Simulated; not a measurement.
# Te2Yb2, r2SCAN: a self-consistent calculation at fixed positions

Program: an electronic-structure code (development build), plane waves with its own PAW datasets. The cell matches entry 1540129 of the Crystallography Open Database, at 0.972 times its volume per atom.

## Input

Lengths are in Å, energies in eV and positions fractional. Keys for the starting density, mixing and convergence are left out.

```yaml
crystal:
  lattice:
    - [0.0, 3.15325657, 3.15325657]
    - [6.30651314, 0.0, 6.30651314]
    - [3.15325657, 3.15325657, 0.0]
  atoms:
    - { symbol: Te, position: [0.0, 0.0, 0.0] }
    - { symbol: Te, position: [0.0, 0.5, 0.0] }
    - { symbol: Yb, position: [0.5, 0.25, 0.5], spin: 1.0 }
    - { symbol: Yb, position: [0.5, 0.75, 0.5], spin: 1.0 }
kpoints:
  mp_grid: { grid: [5, 3, 5], shift: [0.5, 0.0, 0.5] }
magnetization:
  spin_polarized: true
scf:
  occupations: { method: fermi_dirac }
  lower_state_search: "off"
hamiltonian:
  pseudopotentials: { kind: paw }
  xc: r2scan
basis:
  ecutwfc: 500
```

## Result

- Free energy: -41608.6678 eV per cell, -10402.1670 eV per atom (its zero depends on the PAW datasets)
- Energy extrapolated to zero smearing: -41608.6181 eV per cell
- Valence electrons: 80
- k-points at the start of the run: 24
- Spin: collinear, with every site's spin moment under 0.01 μB

Electrons near each atom are the smooth valence density's integral over a sphere (radii in Å: Te 1.40, Yb 1.40). The spheres may overlap, only waves up to 11 Å⁻¹ are summed, and the values aren't ionic charges.

| Atom | Electrons |
|---|---|
| Te 1 | 14.29 |
| Te 2 | 14.29 |
| Yb 3 | 22.01 |
| Yb 4 | 22.01 |

Long-wave Fourier components of the smooth valence density, as its integral over the cell times exp(-iG·r), in electrons:

| h k l | d, Å | Re | Im |
|---|---|---|---|
| 0 0 1 | 3.641 | -14.4 | 0.00 |
| 0 2 0 | 3.641 | -14.4 | 0.00 |
| 1 0 0 | 3.641 | -14.4 | 0.00 |
| 1 2 1 | 3.641 | -14.4 | 0.00 |
| 0 2 1 | 3.153 | 53.6 | 0.00 |
| 1 0 1 | 3.153 | 53.6 | 0.00 |
| 1 2 0 | 3.153 | 53.6 | 0.00 |
| 0 2 -1 | 2.230 | 40.4 | 0.00 |
| 1 0 -1 | 2.230 | 40.4 | 0.00 |
| 1 2 2 | 2.230 | 40.4 | 0.00 |
| 1 4 1 | 2.230 | 40.4 | 0.00 |
| 1 -2 0 | 2.230 | 40.4 | 0.00 |
| 2 2 1 | 2.230 | 40.4 | 0.00 |
| 0 2 2 | 1.901 | -11.7 | 0.00 |

This state isn't known to be the ground state.
